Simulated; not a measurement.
# V4N4, r2SCAN: a self-consistent calculation at fixed positions

Program: an electronic-structure code (development build), plane waves with its own PAW datasets. The cell is disordered. It was generated, and needn't be a real material.

## Input

Lengths are in Å, energies in eV and positions fractional. Keys for the starting density, mixing and convergence are left out.

```yaml
crystal:
  lattice:
    - [4.610417, -0.243114, -0.021086]
    - [0.181916, 3.833871, 0.558445]
    - [0.268252, -0.031746, 4.45358]
  atoms:
    - { symbol: V, position: [0.422493, 0.700675, 0.885609] }
    - { symbol: V, position: [0.143211, 0.325904, 0.575344] }
    - { symbol: V, position: [0.880266, 0.399615, 0.080491] }
    - { symbol: V, position: [0.815399, 0.846966, 0.462824] }
    - { symbol: "N", position: [0.274469, 0.165026, 0.007098] }
    - { symbol: "N", position: [0.3718, 0.911075, 0.440321] }
    - { symbol: "N", position: [0.498294, 0.546352, 0.330679] }
    - { symbol: "N", position: [0.005633, 0.892042, 0.872856] }
kpoints:
  mp_grid: { grid: [4, 5, 4], shift: [0.5, 0.5, 0.0] }
magnetization:
  spin_polarized: false
scf:
  occupations: { method: gaussian, width: 0.2319 }
  lower_state_search: "off"
hamiltonian:
  pseudopotentials: { kind: paw }
  xc: r2scan
basis:
  ecutwfc: 500
```

## Result

- Free energy: -13204.4175 eV per cell, -1650.5522 eV per atom (its zero depends on the PAW datasets)
- Energy extrapolated to zero smearing: -13204.3383 eV per cell
- Valence electrons: 72
- k-points at the start of the run: 40
- Spin: not polarised

Electrons near each atom are the smooth valence density's integral over a sphere (radii in Å: V 1.40, N 1.02). The spheres may overlap, only waves up to 11 Å⁻¹ are summed, and the values aren't ionic charges.

| Atom | Electrons |
|---|---|
| V 1 | 12.88 |
| V 2 | 12.97 |
| V 3 | 12.72 |
| V 4 | 12.76 |
| N 5 | 4.88 |
| N 6 | 4.91 |
| N 7 | 4.98 |
| N 8 | 4.93 |

Long-wave Fourier components of the smooth valence density, as the integral over the cell of the density times exp(-iG·r), in electrons:

| h k l | d, Å | Re | Im |
|---|---|---|---|
| 1 0 0 | 4.609 | 5.64 | -3.65 |
| 0 0 1 | 4.411 | -1.37 | 1.77 |
| 0 1 0 | 3.840 | -5.24 | 5.04 |
| 1 0 1 | 3.282 | 6.98 | -0.92 |
| 0 1 1 | 3.121 | -9.85 | 0.45 |
| 1 0 -1 | 3.099 | -11.9 | -0.78 |
| 1 -1 0 | 2.971 | 6.84 | 12.1 |
| 1 1 0 | 2.931 | -6.09 | -11.8 |
| 0 1 -1 | 2.714 | -3.44 | -3.71 |
| 1 1 1 | 2.620 | 10.2 | -10.7 |
| 1 -1 -1 | 2.550 | -5.79 | -8.02 |
| 1 -1 1 | 2.386 | -17.1 | -2.90 |
| 2 0 0 | 2.305 | 0.72 | 13.9 |
| 1 1 -1 | 2.294 | 10.9 | -11.9 |

This state isn't known to be the ground state.
